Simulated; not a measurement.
# YbBi2Mg2, PBE: a self-consistent calculation at fixed positions

Program: an electronic-structure code (development build), plane waves with its own PAW datasets. The cell is strained, with displaced atoms. It was generated, and needn't be a real material.

## Input

Lengths are in Å, energies in eV and positions fractional. Keys for the starting density, mixing and convergence are left out.

```yaml
crystal:
  lattice:
    - [2.253768, 3.88694, 0.020362]
    - [-2.438296, 3.993477, 0.110104]
    - [-0.145183, 0.121859, 8.156067]
  atoms:
    - { symbol: Yb, position: [0.995351, 0.077759, 0.006065] }
    - { symbol: Bi, position: [0.675981, 0.749196, 0.252003] }
    - { symbol: Bi, position: [0.350318, 0.308138, 0.736073] }
    - { symbol: Mg, position: [0.616822, 0.661012, 0.659624] }
    - { symbol: Mg, position: [0.334242, 0.303224, 0.35704] }
kpoints:
  mp_grid: { grid: [5, 5, 3], shift: [0.5, 0.5, 0.0] }
magnetization:
  spin_polarized: false
scf:
  occupations: { method: fermi_dirac }
  lower_state_search: "off"
hamiltonian:
  pseudopotentials: { kind: paw }
  xc: pbe
basis:
  ecutwfc: 420
```

## Result

- Free energy: -42437.0316 eV per cell, -8487.4063 eV per atom (its zero depends on the PAW datasets)
- Energy extrapolated to zero smearing: -42437.0017 eV per cell
- Valence electrons: 74
- k-points at the start of the run: 38
- Spin: not polarised

Electrons near each atom are the smooth valence density's integral over a sphere (radii in Å: Yb 1.40, Bi 1.40, Mg 1.40). The spheres may overlap, only waves up to 11 Å⁻¹ are summed, and the values aren't ionic charges.

| Atom | Electrons |
|---|---|
| Yb 1 | 21.99 |
| Bi 2 | 13.10 |
| Bi 3 | 13.12 |
| Mg 4 | 9.01 |
| Mg 5 | 9.00 |

Long-wave Fourier components of the smooth valence density, as its integral over the cell times exp(-iG·r), in electrons:

| h k l | d, Å | Re | Im |
|---|---|---|---|
| 0 0 1 | 8.149 | 10.2 | -0.35 |
| 0 1 0 | 4.109 | 6.24 | -9.04 |
| 0 0 2 | 4.074 | -6.93 | -2.48 |
| 1 0 0 | 3.949 | -1.61 | -0.08 |
| 1 1 0 | 3.936 | -4.25 | -6.14 |
| 0 1 1 | 3.741 | 27.7 | -12.5 |
| 0 1 -1 | 3.601 | 13.0 | -1.42 |
| 1 1 1 | 3.587 | 18.8 | -2.81 |
| 1 0 -1 | 3.575 | 17.3 | 6.18 |
| 1 0 1 | 3.533 | 30.3 | -1.31 |
| 1 1 -1 | 3.503 | 21.7 | -13.5 |
| 0 1 2 | 2.964 | 29.1 | -8.75 |
| 1 1 2 | 2.874 | 16.0 | -12.1 |
| 1 0 -2 | 2.857 | 17.8 | -1.61 |

This state isn't known to be the ground state.
